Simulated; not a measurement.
# Ru2F6, PBE: a self-consistent calculation at fixed positions

Program: an electronic-structure code (development build), plane waves with its own PAW datasets. The cell is strained, with displaced atoms. It was generated, and needn't be a real material.

## Input

Lengths are in Å, energies in eV and positions fractional. Keys for the starting density, mixing and convergence are left out.

```yaml
crystal:
  lattice:
    - [0.043505, -2.859193, 4.128505]
    - [2.338465, -1.663474, -4.111183]
    - [3.196502, 1.604901, 4.128608]
  atoms:
    - { symbol: Ru, position: [0.997314, 0.999585, 0.988957] }
    - { symbol: Ru, position: [0.50823, 0.493812, 0.488313] }
    - { symbol: F, position: [0.397087, 0.904049, 0.767388] }
    - { symbol: F, position: [0.097285, 0.236823, 0.728043] }
    - { symbol: F, position: [0.784382, 0.640571, 0.740628] }
    - { symbol: F, position: [0.613488, 0.12045, 0.23618] }
    - { symbol: F, position: [0.884121, 0.747809, 0.266097] }
    - { symbol: F, position: [0.243264, 0.41223, 0.266988] }
kpoints:
  mp_grid: { grid: [4, 4, 4], shift: [0.5, 0.0, 0.5] }
magnetization:
  spin_polarized: false
scf:
  occupations: { method: fermi_dirac }
  lower_state_search: "off"
hamiltonian:
  pseudopotentials: { kind: paw }
  xc: pbe
basis:
  ecutwfc: 420
```

## Result

- Free energy: -16603.0072 eV per cell, -2075.3759 eV per atom (its zero depends on the PAW datasets)
- Energy extrapolated to zero smearing: -16602.8666 eV per cell
- Valence electrons: 74
- k-points at the start of the run: 32
- Spin: not polarised

Electrons near each atom are the smooth valence density's integral over a sphere (radii in Å: Ru 1.40, F 0.96). The spheres may overlap, only waves up to 11 Å⁻¹ are summed, and the values aren't ionic charges.

| Atom | Electrons |
|---|---|
| Ru 1 | 15.39 |
| Ru 2 | 15.45 |
| F 3 | 6.70 |
| F 4 | 6.71 |
| F 5 | 6.75 |
| F 6 | 6.75 |
| F 7 | 6.73 |
| F 8 | 6.69 |

Long-wave Fourier components of the smooth valence density, as its integral over the cell times exp(-iG·r), in electrons:

| h k l | d, Å | Re | Im |
|---|---|---|---|
| 0 0 1 | 4.649 | -1.31 | -0.06 |
| 0 1 0 | 4.210 | 0.82 | 0.39 |
| 1 0 0 | 4.182 | 1.67 | 1.52 |
| 1 -1 1 | 4.122 | -1.86 | 1.35 |
| 1 0 1 | 3.745 | 23.1 | 2.70 |
| 0 1 -1 | 3.692 | 26.9 | -3.24 |
| 1 -1 0 | 3.675 | 24.3 | -0.75 |
| 0 1 1 | 2.752 | 16.0 | 3.98 |
| 1 0 -1 | 2.716 | 12.8 | -2.30 |
| 1 -1 2 | 2.709 | 15.6 | 1.59 |
| 1 1 0 | 2.555 | 1.30 | 1.51 |
| 2 -1 1 | 2.510 | 2.57 | 0.16 |
| 1 -2 1 | 2.506 | 1.79 | -0.82 |
| 1 0 2 | 2.370 | 0.11 | -0.85 |

This state isn't known to be the ground state.
